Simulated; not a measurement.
# SmIn4Rh2, PBE: a self-consistent calculation at fixed positions

Program: an electronic-structure code (development build), plane waves with its own PAW datasets. The cell is a crystal's, with a point defect. It was generated, and needn't be a real material.

## Input

Lengths are in Å, energies in eV and positions fractional. Keys for the starting density, mixing and convergence are left out.

```yaml
crystal:
  lattice:
    - [4.361946, -4.8e-05, -0.024316]
    - [2.181029, -5.006184, 0.011517]
    - [0.043754, 0.036982, -7.710552]
  atoms:
    - { symbol: Sm, position: [0.93104, 0.130335, 0.248748], spin: 5.0 }
    - { symbol: In, position: [0.357568, 0.287143, 0.933999] }
    - { symbol: In, position: [0.637278, 0.717711, 0.449724] }
    - { symbol: In, position: [0.639824, 0.719714, 0.055966] }
    - { symbol: In, position: [0.37729, 0.278828, 0.547843] }
    - { symbol: Rh, position: [0.8023, 0.435042, 0.746242], spin: 1.0 }
    - { symbol: Rh, position: [0.201407, 0.576402, 0.25914], spin: 1.0 }
kpoints:
  mp_grid: { grid: [5, 4, 3], shift: [0.5, 0.0, 0.0] }
magnetization:
  spin_polarized: true
scf:
  occupations: { method: gaussian, width: 0.0406 }
hamiltonian:
  pseudopotentials: { kind: paw }
  xc: pbe
basis:
  ecutwfc: 420
```

## Result

- Free energy: -43443.2101 eV per cell, -6206.1729 eV per atom (its zero depends on the PAW datasets)
- Energy extrapolated to zero smearing: -43443.2045 eV per cell
- Valence electrons: 102
- k-points at the start of the run: 31
- Spin: collinear
- Total spin moment of the cell: about 5.7 μB

Electrons near each atom are the smooth valence density's integral over a sphere (radii in Å: Sm 1.40, In 1.40, Rh 1.40). The spheres may overlap, only waves up to 11 Å⁻¹ are summed, and the values aren't ionic charges. The spin moments are the program's own, from other spheres that don't overlap.

| Atom | Electrons | Spin moment, μB |
|---|---|---|
| Sm 1 | 13.83 | 5.49 |
| In 2 | 11.54 | 0.00 |
| In 3 | 11.60 | 0.00 |
| In 4 | 11.56 | 0.00 |
| In 5 | 11.58 | 0.00 |
| Rh 6 | 16.20 | -0.01 |
| Rh 7 | 16.41 | -0.07 |

Long-wave Fourier components of the smooth valence density, as its integral over the cell times exp(-iG·r), in electrons:

| h k l | d, Å | Re | Im |
|---|---|---|---|
| 0 0 1 | 7.710 | -1.78 | -13.7 |
| 0 1 0 | 5.006 | -25.7 | -8.03 |
| 0 1 -1 | 4.217 | -15.1 | 8.36 |
| 0 1 1 | 4.180 | 16.6 | -8.14 |
| 1 1 0 | 3.999 | -9.04 | -3.72 |
| 1 0 0 | 3.999 | -6.39 | 4.98 |
| 0 0 2 | 3.855 | -8.31 | 1.76 |
| 1 0 1 | 3.570 | -9.20 | -9.18 |
| 1 1 1 | 3.559 | 10.6 | -11.3 |
| 1 1 -1 | 3.540 | -11.5 | 9.58 |
| 1 0 -1 | 3.529 | 10.9 | 9.13 |
| 0 1 -2 | 3.068 | 8.05 | 7.55 |
| 0 1 2 | 3.040 | 9.57 | 5.01 |
| 1 0 2 | 2.795 | -24.8 | -2.79 |

This state isn't known to be the ground state. An open f shell has many self-consistent states, and a run often ends in a higher one.
